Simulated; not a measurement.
# Ru4Th2, PBE: a self-consistent calculation at fixed positions

Program: an electronic-structure code (development build), plane waves with its own PAW datasets. The cell matches entry 1537794 of the Crystallography Open Database, at 1.005 times its volume per atom.

## Input

Lengths are in Å, energies in eV and positions fractional. Keys for the starting density, mixing and convergence are left out.

```yaml
crystal:
  lattice:
    - [0.0, 3.831979, 3.831979]
    - [3.831979, 0.0, 3.831979]
    - [3.831979, 3.831979, 0.0]
  atoms:
    - { symbol: Ru, position: [0.625, 0.625, 0.625] }
    - { symbol: Ru, position: [0.125, 0.625, 0.625] }
    - { symbol: Ru, position: [0.625, 0.625, 0.125] }
    - { symbol: Ru, position: [0.625, 0.125, 0.625] }
    - { symbol: Th, position: [0.0, 0.0, 0.0] }
    - { symbol: Th, position: [0.25, 0.25, 0.25] }
kpoints:
  mp_grid: { grid: [4, 4, 4], shift: [0.0, 0.0, 0.0] }
magnetization:
  spin_polarized: false
scf:
  occupations: { method: fermi_dirac }
  lower_state_search: "off"
hamiltonian:
  pseudopotentials: { kind: paw }
  xc: pbe
basis:
  ecutwfc: 420
```

## Result

- Free energy: -49983.9312 eV per cell, -8330.6552 eV per atom (its zero depends on the PAW datasets)
- Energy extrapolated to zero smearing: -49983.8236 eV per cell
- Valence electrons: 88
- k-points at the start of the run: 8
- Spin: not polarised

Electrons near each atom are the smooth valence density's integral over a sphere (radii in Å: Ru 1.40, Th 1.40). The spheres may overlap, only waves up to 11 Å⁻¹ are summed, and the values aren't ionic charges.

| Atom | Electrons |
|---|---|
| Ru 1 | 15.25 |
| Ru 2 | 15.25 |
| Ru 3 | 15.25 |
| Ru 4 | 15.25 |
| Th 5 | 8.72 |
| Th 6 | 8.72 |

Long-wave Fourier components of the smooth valence density, as its integral over the cell times exp(-iG·r), in electrons:

| h k l | d, Å | Re | Im |
|---|---|---|---|
| 0 0 1 | 4.425 | -10.8 | 10.8 |
| 0 1 0 | 4.425 | -10.8 | 10.8 |
| 1 0 0 | 4.425 | -10.8 | 10.8 |
| 1 1 1 | 4.425 | -10.8 | -10.8 |
| 1 2 1 | 2.710 | 5.93 | 0.00 |
| 2 1 1 | 2.710 | 5.93 | 0.00 |
| 0 1 -1 | 2.710 | 5.93 | 0.00 |
| 1 0 -1 | 2.710 | 5.93 | 0.00 |
| 1 1 2 | 2.710 | 5.93 | 0.00 |
| 1 -1 0 | 2.710 | 5.93 | 0.00 |
| 0 1 2 | 2.311 | 12.1 | 12.1 |
| 0 2 1 | 2.311 | 12.1 | 12.1 |
| 1 0 2 | 2.311 | 12.1 | 12.1 |
| 1 1 -1 | 2.311 | 12.1 | -12.1 |

This state isn't known to be the ground state.
